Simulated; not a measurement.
# IYbBi2O4, PBE: a self-consistent calculation at fixed positions

Program: an electronic-structure code (development build), plane waves with its own PAW datasets. The cell is strained, with displaced atoms. It was generated, and needn't be a real material.

## Input

Lengths are in Å, energies in eV and positions fractional. Keys for the starting density, mixing and convergence are left out.

```yaml
crystal:
  lattice:
    - [3.920487, -0.033958, -0.028965]
    - [-0.033958, 3.813604, 0.021969]
    - [-0.071371, 0.054132, 9.434247]
  atoms:
    - { symbol: I, position: [0.089279, 0.019761, 0.496254], spin: 0.6 }
    - { symbol: Yb, position: [0.019747, 0.012017, 0.007158], spin: -1.83 }
    - { symbol: Bi, position: [0.512505, 0.471999, 0.700791], spin: 0.6 }
    - { symbol: Bi, position: [0.527176, 0.512479, 0.285758], spin: 0.6 }
    - { symbol: O, position: [0.459383, 0.969548, 0.879656], spin: 0.6 }
    - { symbol: O, position: [0.995566, 0.505203, 0.88099], spin: 0.6 }
    - { symbol: O, position: [0.512609, 0.967794, 0.127569], spin: 0.6 }
    - { symbol: O, position: [0.958485, 0.462715, 0.156156], spin: 0.6 }
kpoints:
  mp_grid: { grid: [5, 5, 2], shift: [0.5, 0.0, 0.5] }
magnetization:
  spin_polarized: true
scf:
  occupations: { method: fermi_dirac }
  lower_state_search: "off"
hamiltonian:
  pseudopotentials: { kind: paw }
  xc: pbe
basis:
  ecutwfc: 420
```

## Result

- Free energy: -48370.8718 eV per cell, -6046.3590 eV per atom (its zero depends on the PAW datasets)
- Valence electrons: 95
- Spin: collinear
- Total spin moment of the cell: about -1.0 μB

Electrons near each atom are the smooth valence density's integral over a sphere (radii in Å: I 1.40, Yb 1.40, Bi 1.40, O 0.95). The spheres may overlap, only waves up to 11 Å⁻¹ are summed, and the values aren't ionic charges. The spin moments are the program's own, from other spheres that don't overlap.

| Atom | Electrons | Spin moment, μB |
|---|---|---|
| I 1 | 15.18 | 0.00 |
| Yb 2 | 22.22 | -0.80 |
| Bi 3 | 12.54 | 0.01 |
| Bi 4 | 12.73 | 0.00 |
| O 5 | 5.54 | -0.08 |
| O 6 | 5.56 | -0.08 |
| O 7 | 5.62 | -0.04 |
| O 8 | 5.65 | -0.03 |

Long-wave Fourier components of the smooth valence density, as its integral over the cell times exp(-iG·r), in electrons:

| h k l | d, Å | Re | Im |
|---|---|---|---|
| 0 0 1 | 9.433 | 15.6 | -2.77 |
| 0 0 2 | 4.716 | 12.8 | -2.30 |
| 1 0 0 | 3.920 | 9.40 | -5.83 |
| 0 1 0 | 3.813 | 11.2 | -2.85 |
| 1 0 -1 | 3.639 | 9.65 | 4.91 |
| 1 0 1 | 3.601 | 15.0 | 2.32 |
| 0 1 1 | 3.549 | 12.9 | 1.00 |
| 0 1 -1 | 3.521 | 10.7 | 1.53 |
| 0 0 3 | 3.144 | 3.89 | 1.67 |
| 1 0 -2 | 3.037 | 34.6 | -10.3 |
| 1 0 2 | 2.993 | 38.8 | -8.87 |
| 0 1 2 | 2.982 | 38.6 | -1.91 |
| 0 1 -2 | 2.949 | 42.5 | -1.02 |
| 1 -1 0 | 2.757 | 21.2 | -6.63 |

This state isn't known to be the ground state.
